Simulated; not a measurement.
# Pr4Co4Si2C2, PBE: a self-consistent calculation at fixed positions

Program: an electronic-structure code (development build), plane waves with its own PAW datasets. The cell is strained, with displaced atoms. It was generated, and needn't be a real material.

## Input

Lengths are in Å, energies in eV and positions fractional. Keys for the starting density, mixing and convergence are left out.

```yaml
crystal:
  lattice:
    - [-1.826539, 2.872508, 4.423705]
    - [7.764871, 0.215409, 0.05793]
    - [1.990848, 3.201064, -4.573731]
  atoms:
    - { symbol: Pr, position: [0.344713, 0.408682, 0.709905] }
    - { symbol: Pr, position: [0.338498, 0.910675, 0.69831] }
    - { symbol: Pr, position: [0.70103, 0.067466, 0.330471] }
    - { symbol: Pr, position: [0.669024, 0.594678, 0.292693] }
    - { symbol: Co, position: [0.805704, 0.238467, 0.790573] }
    - { symbol: Co, position: [0.805601, 0.766959, 0.792459] }
    - { symbol: Co, position: [0.201172, 0.223933, 0.20059] }
    - { symbol: Co, position: [0.240102, 0.767145, 0.204333] }
    - { symbol: Si, position: [0.97269, 0.997165, 0.970758] }
    - { symbol: Si, position: [0.988772, 0.501097, 0.984086] }
    - { symbol: C, position: [0.489362, 0.25723, 0.470507] }
    - { symbol: C, position: [0.492474, 0.759289, 0.512469] }
kpoints:
  mp_grid: { grid: [4, 3, 4], shift: [0.0, 0.0, 0.5] }
magnetization:
  spin_polarized: false
scf:
  occupations: { method: fermi_dirac, width: 0.015 }
  lower_state_search: "off"
hamiltonian:
  pseudopotentials: { kind: paw }
  xc: pbe
basis:
  ecutwfc: 420
```

## Result

- Free energy: -50018.0550 eV per cell, -4168.1713 eV per atom (its zero depends on the PAW datasets)
- Energy extrapolated to zero smearing: -50018.0299 eV per cell
- Valence electrons: 136
- k-points at the start of the run: 24
- Spin: not polarised

Electrons near each atom are the smooth valence density's integral over a sphere (radii in Å: Pr 1.40, Co 1.39, Si 1.40, C 1.06). The spheres may overlap, only waves up to 11 Å⁻¹ are summed, and the values aren't ionic charges.

| Atom | Electrons |
|---|---|
| Pr 1 | 10.46 |
| Pr 2 | 10.54 |
| Pr 3 | 10.51 |
| Pr 4 | 10.45 |
| Co 5 | 17.25 |
| Co 6 | 17.48 |
| Co 7 | 17.39 |
| Co 8 | 17.33 |
| Si 9 | 4.00 |
| Si 10 | 3.41 |
| C 11 | 3.96 |
| C 12 | 4.13 |

Long-wave Fourier components of the smooth valence density, as its integral over the cell times exp(-iG·r), in electrons:

| h k l | d, Å | Re | Im |
|---|---|---|---|
| 0 1 0 | 7.168 | 8.28 | 1.69 |
| 0 0 1 | 5.150 | 2.96 | 1.48 |
| 1 0 0 | 4.918 | -3.05 | 0.55 |
| 0 1 1 | 4.773 | 0.49 | -1.09 |
| 1 -1 -1 | 4.713 | 3.49 | 0.08 |
| 1 0 -1 | 4.509 | 46.6 | -5.26 |
| 1 -1 0 | 4.453 | 3.00 | 4.46 |
| 0 1 -1 | 3.768 | -1.35 | 1.08 |
| 1 1 0 | 3.748 | 2.75 | -4.47 |
| 0 2 0 | 3.584 | -42.4 | 1.06 |
| 1 -2 -1 | 3.541 | -46.5 | 4.67 |
| 0 2 1 | 3.352 | -34.0 | -1.16 |
| 1 1 -1 | 3.292 | 8.53 | -1.72 |
| 1 -2 0 | 3.187 | -27.3 | 5.73 |

This state isn't known to be the ground state.
